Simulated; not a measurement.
# MnO6CoSr2, ωPBEh: a self-consistent calculation at fixed positions

Program: an electronic-structure code (development build), plane waves with its own PAW datasets. The cell is a known structure type with other elements put in, at an estimated volume. It was generated, and needn't be a real material.

## Input

Lengths are in Å, energies in eV and positions fractional. Keys for the starting density, mixing and convergence are left out.

```yaml
crystal:
  lattice:
    - [0.0, 3.910584, 3.910584]
    - [3.910584, 0.0, 3.910584]
    - [3.910584, 3.910584, 0.0]
  atoms:
    - { symbol: Mn, position: [0.0, 0.0, 0.0] }
    - { symbol: O, position: [0.75, 0.25, 0.25] }
    - { symbol: O, position: [0.25, 0.75, 0.25] }
    - { symbol: O, position: [0.25, 0.75, 0.75] }
    - { symbol: O, position: [0.75, 0.25, 0.75] }
    - { symbol: O, position: [0.25, 0.25, 0.75] }
    - { symbol: O, position: [0.75, 0.75, 0.25] }
    - { symbol: Co, position: [0.5, 0.5, 0.5] }
    - { symbol: Sr, position: [0.25, 0.25, 0.25] }
    - { symbol: Sr, position: [0.75, 0.75, 0.75] }
kpoints:
  mp_grid: { grid: [2, 2, 2], shift: [0, 0, 0] }
magnetization:
  spin_polarized: false
scf:
  occupations: { method: methfessel_paxton, width: 0.2781 }
hamiltonian:
  pseudopotentials: { kind: paw }
  xc: wpbeh
basis:
  ecutwfc: 420
```

## Result

The hybrid ran on the mesh above. Its free energy and density were then corrected to a 4×4×4 mesh, by adding the change that a PBE run showed between the two meshes.

- Free energy: -19520.1932 eV per cell, -1952.0193 eV per atom (its zero depends on the PAW datasets)
- Valence electrons: 88
- k-points at the start of the run: 3
- Spin: not polarised

Electrons near each atom are the smooth valence density's integral over a sphere (radii in Å: Mn 1.40, O 0.95, Co 1.39, Sr 1.40). The spheres may overlap, only waves up to 11 Å⁻¹ are summed, and the values aren't ionic charges.

| Atom | Electrons |
|---|---|
| Mn 1 | 15.25 |
| O 2 | 5.66 |
| O 3 | 5.66 |
| O 4 | 5.66 |
| O 5 | 5.66 |
| O 6 | 5.66 |
| O 7 | 5.66 |
| Co 8 | 17.29 |
| Sr 9 | 8.00 |
| Sr 10 | 8.00 |

Long-wave Fourier components of the smooth valence density, as its integral over the cell times exp(-iG·r), in electrons:

| h k l | d, Å | Re | Im |
|---|---|---|---|
| 0 1 0 | 4.516 | -2.17 | 0.00 |
| 1 0 0 | 4.516 | -2.17 | 0.00 |
| 1 1 1 | 4.516 | -2.17 | 0.00 |
| 0 0 1 | 4.516 | -2.17 | 0.00 |
| 0 1 1 | 3.911 | 23.5 | 0.00 |
| 1 0 1 | 3.911 | 23.5 | 0.00 |
| 1 1 0 | 3.911 | 23.5 | 0.00 |
| 1 1 2 | 2.765 | 21.2 | 0.00 |
| 1 -1 0 | 2.765 | 21.2 | 0.00 |
| 0 1 -1 | 2.765 | 21.2 | 0.00 |
| 1 0 -1 | 2.765 | 21.2 | 0.00 |
| 1 2 1 | 2.765 | 21.2 | 0.00 |
| 2 1 1 | 2.765 | 21.2 | 0.00 |
| 0 1 2 | 2.358 | -2.22 | 0.00 |

This state isn't known to be the ground state.
